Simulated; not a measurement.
# Cs2La2Cd2Te6, PBE: a self-consistent calculation at fixed positions

Program: an electronic-structure code (development build), plane waves with its own PAW datasets. The cell is a slab in vacuum. It was generated, and needn't be a real material.

## Input

Lengths are in Å, energies in eV and positions fractional. Keys for the starting density, mixing and convergence are left out.

```yaml
crystal:
  lattice:
    - [4.67473, 0.0, 0.0]
    - [2.332856, 8.402325, 0.0]
    - [0.0, 0.0, 20.780414]
  atoms:
    - { symbol: Cs, position: [0.721515, 0.507463, 0.237529] }
    - { symbol: Cs, position: [0.225215, 0.503739, 0.534276] }
    - { symbol: La, position: [0.987732, 0.99314, 0.089564] }
    - { symbol: La, position: [0.967425, 0.012834, 0.383418] }
    - { symbol: Cd, position: [0.419478, 0.081986, 0.243349] }
    - { symbol: Cd, position: [0.522504, 0.920935, 0.534366] }
    - { symbol: Te, position: [0.079416, 0.875886, 0.234969] }
    - { symbol: Te, position: [0.933341, 0.140118, 0.534461] }
    - { symbol: Te, position: [0.378719, 0.257712, 0.125324] }
    - { symbol: Te, position: [0.62936, 0.74075, 0.419268] }
    - { symbol: Te, position: [0.628802, 0.753208, 0.0611] }
    - { symbol: Te, position: [0.395255, 0.24375, 0.355078] }
kpoints:
  mp_grid: { grid: [4, 2, 1], shift: [0.5, 0.0, 0.0] }
magnetization:
  spin_polarized: false
scf:
  occupations: { method: fermi_dirac }
  lower_state_search: "off"
hamiltonian:
  pseudopotentials: { kind: paw }
  xc: pbe
basis:
  ecutwfc: 420
```

## Result

- Free energy: -82241.6710 eV per cell, -6853.4726 eV per atom (its zero depends on the PAW datasets)
- Energy extrapolated to zero smearing: -82241.5994 eV per cell
- Valence electrons: 176
- k-points at the start of the run: 4
- Spin: not polarised

Electrons near each atom are the smooth valence density's integral over a sphere (radii in Å: Cs 1.40, La 1.40, Cd 1.40, Te 1.40). The spheres may overlap, only waves up to 11 Å⁻¹ are summed, and the values aren't ionic charges.

| Atom | Electrons |
|---|---|
| Cs 1 | 6.68 |
| Cs 2 | 6.68 |
| La 3 | 8.15 |
| La 4 | 8.17 |
| Cd 5 | 18.77 |
| Cd 6 | 18.63 |
| Te 7 | 14.19 |
| Te 8 | 14.10 |
| Te 9 | 14.13 |
| Te 10 | 14.13 |
| Te 11 | 14.11 |
| Te 12 | 14.25 |

Long-wave Fourier components of the smooth valence density, as its integral over the cell times exp(-iG·r), in electrons:

| h k l | d, Å | Re | Im |
|---|---|---|---|
| 0 0 1 | 20.780 | -36.8 | -84.9 |
| 0 0 2 | 10.390 | 17.1 | -20.7 |
| 0 1 0 | 8.402 | 55.7 | -1.06 |
| 0 1 1 | 7.790 | -23.6 | -22.4 |
| 0 1 -1 | 7.790 | -8.30 | 29.1 |
| 0 0 3 | 6.927 | -27.5 | 3.56 |
| 0 1 2 | 6.533 | 0.21 | 9.59 |
| 0 1 -2 | 6.533 | 3.07 | 27.1 |
| 0 1 3 | 5.345 | -1.51 | 17.6 |
| 0 1 -3 | 5.345 | -23.7 | -14.5 |
| 0 0 4 | 5.195 | 16.2 | -29.8 |
| 1 0 0 | 4.504 | -31.5 | -2.82 |
| 1 1 0 | 4.503 | -29.6 | -4.57 |
| 0 1 4 | 4.419 | 10.8 | 4.15 |

This state isn't known to be the ground state.
